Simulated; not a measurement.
# C3H8, r2SCAN: a self-consistent calculation at fixed positions

Program: an electronic-structure code (development build), plane waves with its own PAW datasets. The system is an isolated atom, molecule or cluster in a periodic box.

## Input

Lengths are in Å, energies in eV and positions fractional. Keys for the starting density, mixing and convergence are left out.

```yaml
crystal:
  lattice:
    - [11.932246, 0.0, 0.0]
    - [0.0, 10.317037, 0.0]
    - [0.0, 0.0, 10.508716]
  atoms:
    - { symbol: C, position: [0.399743715, 0.527918547, 0.522707718] }
    - { symbol: C, position: [0.506319474, 0.47980917, 0.459423833] }
    - { symbol: C, position: [0.608787926, 0.533969393, 0.535661101] }
    - { symbol: H, position: [0.394933151, 0.498040868, 0.621439973] }
    - { symbol: H, position: [0.321181407, 0.497027436, 0.470871806] }
    - { symbol: H, position: [0.396923117, 0.628535227, 0.526888943] }
    - { symbol: H, position: [0.506512091, 0.5138327, 0.364689232] }
    - { symbol: H, position: [0.5050378, 0.371464773, 0.464946389] }
    - { symbol: H, position: [0.591806583, 0.526982743, 0.635310768] }
    - { symbol: H, position: [0.678818593, 0.479917155, 0.510201595] }
    - { symbol: H, position: [0.616804054, 0.627929322, 0.507133839] }
kpoints:
  mp_grid: { grid: [1, 1, 1], shift: [0.0, 0.0, 0.0] }
magnetization:
  spin_polarized: false
scf:
  occupations: { method: fermi_dirac }
  lower_state_search: "off"
hamiltonian:
  pseudopotentials: { kind: paw }
  xc: r2scan
basis:
  ecutwfc: 500
```

## Result

- Free energy: -884.3519 eV per cell, -80.3956 eV per atom (its zero depends on the PAW datasets)
- Energy extrapolated to zero smearing: -884.3519 eV per cell
- Valence electrons: 20
- k-points at the start of the run: 1
- Spin: not polarised

Electrons near each atom are the smooth valence density's integral over a sphere (radii in Å: C 1.06, H 0.66). The spheres may overlap, only waves up to 11 Å⁻¹ are summed, and the values aren't ionic charges.

| Atom | Electrons |
|---|---|
| C 1 | 4.68 |
| C 2 | 4.63 |
| C 3 | 4.76 |
| H 4 | 0.89 |
| H 5 | 0.84 |
| H 6 | 0.95 |
| H 7 | 0.93 |
| H 8 | 0.86 |
| H 9 | 0.91 |
| H 10 | 0.95 |
| H 11 | 0.98 |

Long-wave Fourier components of the smooth valence density, as its integral over the cell times exp(-iG·r), in electrons:

| h k l | d, Å | Re | Im |
|---|---|---|---|
| 1 0 0 | 11.932 | -15.8 | 0.38 |
| 0 0 1 | 10.509 | -18.0 | 0.99 |
| 0 1 0 | 10.317 | -18.1 | 1.78 |
| 1 0 1 | 7.886 | 13.9 | -0.74 |
| 1 0 -1 | 7.886 | 14.5 | 0.12 |
| 1 1 0 | 7.804 | 14.2 | -1.46 |
| 1 -1 0 | 7.804 | 14.5 | 0.85 |
| 0 1 1 | 7.362 | 15.5 | -2.56 |
| 0 1 -1 | 7.362 | 17.0 | -0.71 |
| 1 1 1 | 6.266 | -11.8 | 1.63 |
| 1 1 -1 | 6.266 | -13.6 | 0.98 |
| 1 -1 1 | 6.266 | -13.2 | -0.32 |
| 1 -1 -1 | 6.266 | -12.5 | -1.29 |
| 2 0 0 | 5.966 | 6.81 | -0.48 |

This state isn't known to be the ground state.
